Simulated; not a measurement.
# CaPd5, a composed functional: a self-consistent calculation at fixed positions

Program: an electronic-structure code (development build), plane waves with its own PAW datasets. The cell is strained, with displaced atoms. It was generated, and needn't be a real material.

## Input

Lengths are in Å, energies in eV and positions fractional. Keys for the starting density, mixing and convergence are left out.

```yaml
crystal:
  lattice:
    - [2.613116, 4.475146, 0.007503]
    - [-2.587723, 4.460485, 0.000542]
    - [0.005713, 0.003812, 4.220397]
  atoms:
    - { symbol: Ca, position: [0.02938, 0.030977, 0.974474] }
    - { symbol: Pd, position: [0.534598, 0.509367, 0.471893] }
    - { symbol: Pd, position: [0.474144, 0.018077, 0.428681] }
    - { symbol: Pd, position: [0.988204, 0.514658, 0.450755] }
    - { symbol: Pd, position: [0.371825, 0.306924, 0.01209] }
    - { symbol: Pd, position: [0.663166, 0.680616, 0.044322] }
kpoints:
  mp_grid: { grid: [2, 2, 3], shift: [0, 0, 0] }
magnetization:
  spin_polarized: false
scf:
  occupations: { method: fermi_dirac, width: 0.1455 }
hamiltonian:
  pseudopotentials: { kind: paw }
  xc: { preset: r2scan0, exx: 0.125 }
basis:
  ecutwfc: 500
```

## Result

The hybrid ran on the mesh above. Its free energy and density were then corrected to a 4×4×4 mesh, by adding the change that an r2SCAN run showed between the two meshes.

- Free energy: -36745.2773 eV per cell, -6124.2129 eV per atom (its zero depends on the PAW datasets)
- Valence electrons: 100
- k-points at the start of the run: 8
- Spin: not polarised

Electrons near each atom are the smooth valence density's integral over a sphere (radii in Å: Ca 1.40, Pd 1.40). The spheres may overlap, only waves up to 11 Å⁻¹ are summed, and the values aren't ionic charges.

| Atom | Electrons |
|---|---|
| Ca 1 | 8.49 |
| Pd 2 | 17.84 |
| Pd 3 | 18.06 |
| Pd 4 | 17.80 |
| Pd 5 | 17.78 |
| Pd 6 | 18.07 |

Long-wave Fourier components of the smooth valence density, as its integral over the cell times exp(-iG·r), in electrons:

| h k l | d, Å | Re | Im |
|---|---|---|---|
| 1 0 0 | 4.506 | -24.8 | 2.47 |
| 0 1 0 | 4.484 | -18.9 | -1.34 |
| 1 1 0 | 4.468 | -22.9 | -6.13 |
| 0 0 1 | 4.220 | -5.55 | -17.0 |
| 1 0 1 | 3.085 | 4.24 | 5.28 |
| 0 1 -1 | 3.075 | 6.65 | -5.54 |
| 1 0 -1 | 3.075 | -0.15 | -8.20 |
| 0 1 1 | 3.071 | 11.0 | 0.79 |
| 1 1 1 | 3.071 | 2.14 | 12.4 |
| 1 1 -1 | 3.065 | 6.80 | -7.17 |
| 1 -1 0 | 2.600 | 14.5 | -9.03 |
| 2 1 0 | 2.591 | 14.6 | 0.21 |
| 1 2 0 | 2.578 | 14.5 | -0.33 |
| 2 0 0 | 2.253 | 24.3 | -0.12 |

This state isn't known to be the ground state.
